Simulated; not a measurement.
# Si2Os2Ho, PBE: a self-consistent calculation at fixed positions

Program: an electronic-structure code (development build), plane waves with its own PAW datasets. The cell is strained, with displaced atoms. It was generated, and needn't be a real material.

## Input

Lengths are in Å, energies in eV and positions fractional. Keys for the starting density, mixing and convergence are left out.

```yaml
crystal:
  lattice:
    - [0.031039, 4.100259, -0.025188]
    - [4.192361, 0.031039, 0.020383]
    - [2.087814, 2.095165, -4.965015]
  atoms:
    - { symbol: Si, position: [0.39436, 0.388367, 0.231899] }
    - { symbol: Si, position: [0.607659, 0.621268, 0.753387] }
    - { symbol: Os, position: [0.764559, 0.245864, 0.500046], spin: 2.0 }
    - { symbol: Os, position: [0.25112, 0.762446, 0.497968], spin: 2.0 }
    - { symbol: Ho, position: [0.98507, 0.998553, 0.000733], spin: 4.0 }
kpoints:
  mp_grid: { grid: [5, 5, 4], shift: [0.0, 0.0, 0.5] }
magnetization:
  spin_polarized: true
scf:
  occupations: { method: fermi_dirac }
hamiltonian:
  pseudopotentials: { kind: paw }
  xc: pbe
basis:
  ecutwfc: 420
```

## Result

- Free energy: -35363.1360 eV per cell, -7072.6272 eV per atom (its zero depends on the PAW datasets)
- Energy extrapolated to zero smearing: -35363.0387 eV per cell
- Valence electrons: 61
- k-points at the start of the run: 50
- Spin: collinear
- Total spin moment of the cell: about 3.7 μB

Electrons near each atom are the smooth valence density's integral over a sphere (radii in Å: Si 1.40, Os 1.40, Ho 1.40). The spheres may overlap, only waves up to 11 Å⁻¹ are summed, and the values aren't ionic charges. The spin moments are the program's own, from other spheres that don't overlap.

| Atom | Electrons | Spin moment, μB |
|---|---|---|
| Si 1 | 3.95 | 0.00 |
| Si 2 | 4.05 | 0.00 |
| Os 3 | 15.02 | 0.03 |
| Os 4 | 15.03 | 0.03 |
| Ho 5 | 18.85 | 3.65 |

Long-wave Fourier components of the smooth valence density, as its integral over the cell times exp(-iG·r), in electrons:

| h k l | d, Å | Re | Im |
|---|---|---|---|
| 0 0 1 | 4.962 | -8.12 | -0.22 |
| 0 1 0 | 3.875 | 14.1 | 0.20 |
| 0 1 1 | 3.848 | 11.9 | 0.05 |
| 1 0 1 | 3.805 | 11.9 | 1.34 |
| 1 0 0 | 3.773 | 13.5 | 1.43 |
| 1 1 1 | 2.953 | -2.50 | 2.60 |
| 1 -1 0 | 2.909 | -2.39 | 1.59 |
| 0 1 -1 | 2.609 | 12.1 | 0.13 |
| 1 0 2 | 2.590 | 13.8 | 1.07 |
| 0 1 2 | 2.584 | 13.5 | 0.04 |
| 1 0 -1 | 2.559 | 12.0 | 1.17 |
| 1 1 2 | 2.540 | 26.6 | 0.16 |
| 1 1 0 | 2.536 | 26.8 | 0.08 |
| 1 -1 1 | 2.527 | 26.5 | 0.69 |

This state isn't known to be the ground state. An open f shell has many self-consistent states, and a run often ends in a higher one.
